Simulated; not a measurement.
# Ba4W2O12Cu2, PBE +U: a self-consistent calculation at fixed positions

Program: an electronic-structure code (development build), plane waves with its own PAW datasets. The cell is a known structure type with other elements put in, at an estimated volume. It was generated, and needn't be a real material.

## Input

Lengths are in Å, energies in eV and positions fractional. Keys for the starting density, mixing and convergence are left out.

```yaml
crystal:
  lattice:
    - [0.0, 8.27741188, 8.27741188]
    - [4.13870594, 0.0, 4.13870594]
    - [4.13870594, 4.13870594, 0.0]
  atoms:
    - { symbol: Ba, position: [0.125, 0.25, 0.25] }
    - { symbol: Ba, position: [0.625, 0.25, 0.25] }
    - { symbol: Ba, position: [0.375, 0.75, 0.75] }
    - { symbol: Ba, position: [0.875, 0.75, 0.75] }
    - { symbol: W, position: [0.0, 0.0, 0.0], spin: 1.0 }
    - { symbol: W, position: [0.5, 0.0, 0.0], spin: 1.0 }
    - { symbol: O, position: [0.3841, 0.2318, 0.2318] }
    - { symbol: O, position: [0.8841, 0.2318, 0.2318] }
    - { symbol: O, position: [0.1159, 0.7682, 0.2318] }
    - { symbol: O, position: [0.6159, 0.7682, 0.2318] }
    - { symbol: O, position: [0.1159, 0.7682, 0.7682] }
    - { symbol: O, position: [0.6159, 0.7682, 0.7682] }
    - { symbol: O, position: [0.3841, 0.2318, 0.7682] }
    - { symbol: O, position: [0.8841, 0.2318, 0.7682] }
    - { symbol: O, position: [0.1159, 0.2318, 0.7682] }
    - { symbol: O, position: [0.6159, 0.2318, 0.7682] }
    - { symbol: O, position: [0.3841, 0.7682, 0.2318] }
    - { symbol: O, position: [0.8841, 0.7682, 0.2318] }
    - { symbol: Cu, position: [0.25, 0.5, 0.5], spin: 1.0 }
    - { symbol: Cu, position: [0.75, 0.5, 0.5], spin: 1.0 }
kpoints:
  mp_grid: { grid: [2, 4, 4], shift: [0.5, 0.0, 0.0] }
magnetization:
  spin_polarized: true
scf:
  occupations: { method: fermi_dirac }
hamiltonian:
  pseudopotentials: { kind: paw }
  xc: pbe
  hubbard:
    projectors: all-electron-ortho-atomic
    sites: [{ species: Cu, l: d, u_eff: 4.18 }]
basis:
  ecutwfc: 420
```

## Result

- Free energy: -64640.4047 eV per cell, -3232.0202 eV per atom (its zero depends on the PAW datasets)
- Energy extrapolated to zero smearing: -64640.3684 eV per cell
- Valence electrons: 178
- k-points at the start of the run: 16 (the crystal's symmetry wasn't imposed)
- Spin: collinear
- Total spin moment of the cell: about 1.9 μB

Electrons near each atom are the smooth valence density's integral over a sphere (radii in Å: Ba 1.40, W 1.40, O 0.95, Cu 1.40). The spheres may overlap, only waves up to 11 Å⁻¹ are summed, and the values aren't ionic charges. The spin moments are the program's own, from other spheres that don't overlap.

| Atom | Electrons | Spin moment, μB |
|---|---|---|
| Ba 1 | 7.37 | 0.00 |
| Ba 2 | 7.37 | 0.00 |
| Ba 3 | 7.37 | 0.00 |
| Ba 4 | 7.37 | 0.00 |
| W 5 | 13.56 | 0.00 |
| W 6 | 13.56 | 0.00 |
| O 7 | 5.70 | 0.04 |
| O 8 | 5.70 | 0.08 |
| O 9 | 5.70 | 0.05 |
| O 10 | 5.70 | 0.05 |
| O 11 | 5.70 | 0.04 |
| O 12 | 5.70 | 0.08 |
| O 13 | 5.70 | 0.05 |
| O 14 | 5.70 | 0.05 |
| O 15 | 5.70 | 0.08 |
| O 16 | 5.70 | 0.04 |
| O 17 | 5.70 | 0.08 |
| O 18 | 5.70 | 0.04 |
| Cu 19 | 18.18 | 0.60 |
| Cu 20 | 18.18 | 0.60 |

Long-wave Fourier components of the smooth valence density, as its integral over the cell times exp(-iG·r), in electrons:

| h k l | d, Å | Re | Im |
|---|---|---|---|
| 1 1 0 | 4.992 | 0.00 | 0.04 |
| 1 1 1 | 4.992 | 0.00 | 0.04 |
| 0 0 1 | 4.779 | -5.48 | 0.00 |
| 0 1 0 | 4.779 | -5.48 | 0.00 |
| 2 0 0 | 4.779 | -5.48 | 0.00 |
| 2 1 1 | 4.779 | -5.48 | 0.00 |
| 0 1 1 | 4.139 | 50.9 | 0.00 |
| 2 0 1 | 4.139 | 50.9 | 0.00 |
| 2 1 0 | 4.139 | 50.9 | 0.00 |
| 3 1 1 | 3.798 | 0.00 | 0.05 |
| 1 -1 0 | 3.798 | 0.00 | -0.05 |
| 1 -1 -1 | 3.186 | 0.00 | 0.07 |
| 3 1 0 | 3.186 | 0.00 | -0.07 |
| 0 1 -1 | 2.926 | 38.6 | 0.00 |

This state isn't known to be the ground state.
